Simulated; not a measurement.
# Na2As4In2K4, r2SCAN: a self-consistent calculation at fixed positions

Program: an electronic-structure code (development build), plane waves with its own PAW datasets. The cell is a crystal's, with a point defect. It was generated, and needn't be a real material.

## Input

Lengths are in Å, energies in eV and positions fractional. Keys for the starting density, mixing and convergence are left out.

```yaml
crystal:
  lattice:
    - [-0.000336, 0.000449, 6.728998]
    - [6.716807, 0.00081, -0.000335]
    - [3.359486, 7.593105, -3.36416]
  atoms:
    - { symbol: Na, position: [0.249273, 0.015233, 0.990119] }
    - { symbol: Na, position: [0.751076, 0.993016, 0.993695] }
    - { symbol: As, position: [0.605382, 0.614343, 0.199693] }
    - { symbol: In, position: [0.391406, 0.392868, 0.794885] }
    - { symbol: As, position: [0.897917, 0.815928, 0.79844] }
    - { symbol: As, position: [0.100161, 0.189243, 0.201832] }
    - { symbol: In, position: [0.752588, 0.504405, 0.993864] }
    - { symbol: As, position: [0.257047, 0.493217, 0.99929] }
    - { symbol: K, position: [0.820799, 0.423607, 0.641373] }
    - { symbol: K, position: [0.17257, 0.58538, 0.345092] }
    - { symbol: K, position: [0.667654, 0.064019, 0.349241] }
    - { symbol: K, position: [0.337698, 0.932393, 0.648905] }
kpoints:
  mp_grid: { grid: [3, 3, 3], shift: [0.0, 0.0, 0.0] }
magnetization:
  spin_polarized: false
scf:
  occupations: { method: cold, width: 0.2253 }
  lower_state_search: "off"
hamiltonian:
  pseudopotentials: { kind: paw }
  xc: r2scan
basis:
  ecutwfc: 500
```

## Result

- Free energy: -39833.1595 eV per cell, -3319.4300 eV per atom (its zero depends on the PAW datasets)
- Energy extrapolated to zero smearing: -39833.1488 eV per cell
- Valence electrons: 140
- k-points at the start of the run: 14
- Spin: not polarised

Electrons near each atom are the smooth valence density's integral over a sphere (radii in Å: Na 1.40, As 1.40, In 1.40, K 1.40). The spheres may overlap, only waves up to 11 Å⁻¹ are summed, and the values aren't ionic charges.

| Atom | Electrons |
|---|---|
| Na 1 | 8.34 |
| Na 2 | 8.35 |
| As 3 | 14.01 |
| In 4 | 11.63 |
| As 5 | 14.04 |
| As 6 | 14.02 |
| In 7 | 11.58 |
| As 8 | 13.91 |
| K 9 | 7.85 |
| K 10 | 7.85 |
| K 11 | 7.83 |
| K 12 | 7.85 |

Long-wave Fourier components of the smooth valence density, as the integral over the cell of the density times exp(-iG·r), in electrons:

| h k l | d, Å | Re | Im |
|---|---|---|---|
| 0 0 1 | 7.593 | 39.7 | -1.06 |
| 1 0 0 | 6.152 | 1.17 | -0.61 |
| 1 0 -1 | 6.152 | 2.01 | -3.24 |
| 0 1 1 | 6.143 | -18.7 | 2.09 |
| 0 1 0 | 6.142 | -16.2 | 1.53 |
| 1 -1 -1 | 4.754 | 2.83 | 4.45 |
| 1 1 0 | 4.754 | -3.89 | -0.02 |
| 1 0 1 | 4.045 | -0.36 | -0.67 |
| 1 0 -2 | 4.045 | -1.46 | -4.44 |
| 0 1 2 | 4.043 | -6.50 | 0.28 |
| 0 1 -1 | 4.042 | -1.41 | -2.05 |
| 1 1 1 | 4.030 | -22.8 | 1.63 |
| 1 -1 -2 | 4.029 | -20.8 | 2.37 |
| 1 -1 0 | 4.029 | 23.8 | 3.34 |

This state isn't known to be the ground state.
